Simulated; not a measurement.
# Pt4Hg2Se6S, PBEsol: a self-consistent calculation at fixed positions

Program: an electronic-structure code (development build), plane waves with its own PAW datasets. The cell is a crystal's, with a point defect. It was generated, and needn't be a real material.

## Input

Lengths are in Å, energies in eV and positions fractional. Keys for the starting density, mixing and convergence are left out.

```yaml
crystal:
  lattice:
    - [7.843055, -0.075953, -0.033974]
    - [-0.075953, 7.710767, -0.035561]
    - [-0.024485, -0.025629, 5.416253]
  atoms:
    - { symbol: Pt, position: [0.026961, 0.013639, 0.988021] }
    - { symbol: Pt, position: [0.524836, 0.000608, 0.02993] }
    - { symbol: Pt, position: [0.991693, 0.478376, 0.002283] }
    - { symbol: Pt, position: [0.500307, 0.474008, 0.997891] }
    - { symbol: Hg, position: [0.332998, 0.673573, 0.354617] }
    - { symbol: Hg, position: [0.686184, 0.347924, 0.64484] }
    - { symbol: Se, position: [0.824604, 0.188175, 0.260473] }
    - { symbol: Se, position: [0.806835, 0.629789, 0.25394] }
    - { symbol: Se, position: [0.361331, 0.18148, 0.254102] }
    - { symbol: Se, position: [0.167616, 0.83169, 0.750259] }
    - { symbol: Se, position: [0.664754, 0.777693, 0.751534] }
    - { symbol: Se, position: [0.193616, 0.3613, 0.711691] }
    - { symbol: S, position: [0.088549, 0.172977, 0.489819] }
kpoints:
  mp_grid: { grid: [3, 3, 4], shift: [0.0, 0.0, 0.5] }
magnetization:
  spin_polarized: false
scf:
  occupations: { method: fermi_dirac }
  lower_state_search: "off"
hamiltonian:
  pseudopotentials: { kind: paw }
  xc: pbesol
total_charge: -2
basis:
  ecutwfc: 420
```

## Result

- Free energy: -110275.2164 eV per cell, -8482.7090 eV per atom (its zero depends on the PAW datasets)
- Energy extrapolated to zero smearing: -110275.0368 eV per cell
- Valence electrons: 216
- k-points at the start of the run: 18
- Spin: not polarised

Electrons near each atom are the smooth valence density's integral over a sphere (radii in Å: Pt 1.40, Hg 1.40, Se 1.40, S 1.32). The spheres may overlap, only waves up to 11 Å⁻¹ are summed, and the values aren't ionic charges.

| Atom | Electrons |
|---|---|
| Pt 1 | 17.04 |
| Pt 2 | 16.95 |
| Pt 3 | 16.98 |
| Pt 4 | 16.76 |
| Hg 5 | 18.51 |
| Hg 6 | 18.61 |
| Se 7 | 15.00 |
| Se 8 | 14.99 |
| Se 9 | 15.14 |
| Se 10 | 15.14 |
| Se 11 | 14.84 |
| Se 12 | 15.37 |
| S 13 | 5.56 |

Long-wave Fourier components of the smooth valence density, as its integral over the cell times exp(-iG·r), in electrons:

| h k l | d, Å | Re | Im |
|---|---|---|---|
| 1 0 0 | 7.842 | -4.75 | 0.66 |
| 0 1 0 | 7.709 | -14.4 | -9.86 |
| 1 -1 0 | 5.552 | -0.91 | -3.43 |
| 1 1 0 | 5.444 | 8.48 | -13.7 |
| 0 0 1 | 5.416 | 30.6 | -2.36 |
| 1 0 -1 | 4.475 | -0.05 | -2.28 |
| 0 1 -1 | 4.452 | 17.9 | 4.80 |
| 1 0 1 | 4.438 | 8.01 | 10.9 |
| 0 1 1 | 4.412 | 2.18 | -3.13 |
| 2 0 0 | 3.921 | -5.55 | -7.46 |
| 1 -1 1 | 3.878 | 5.25 | 5.57 |
| 1 -1 -1 | 3.876 | 6.00 | -14.6 |
| 1 1 -1 | 3.865 | -15.3 | -0.76 |
| 0 2 0 | 3.855 | -2.19 | 0.96 |

This state isn't known to be the ground state.
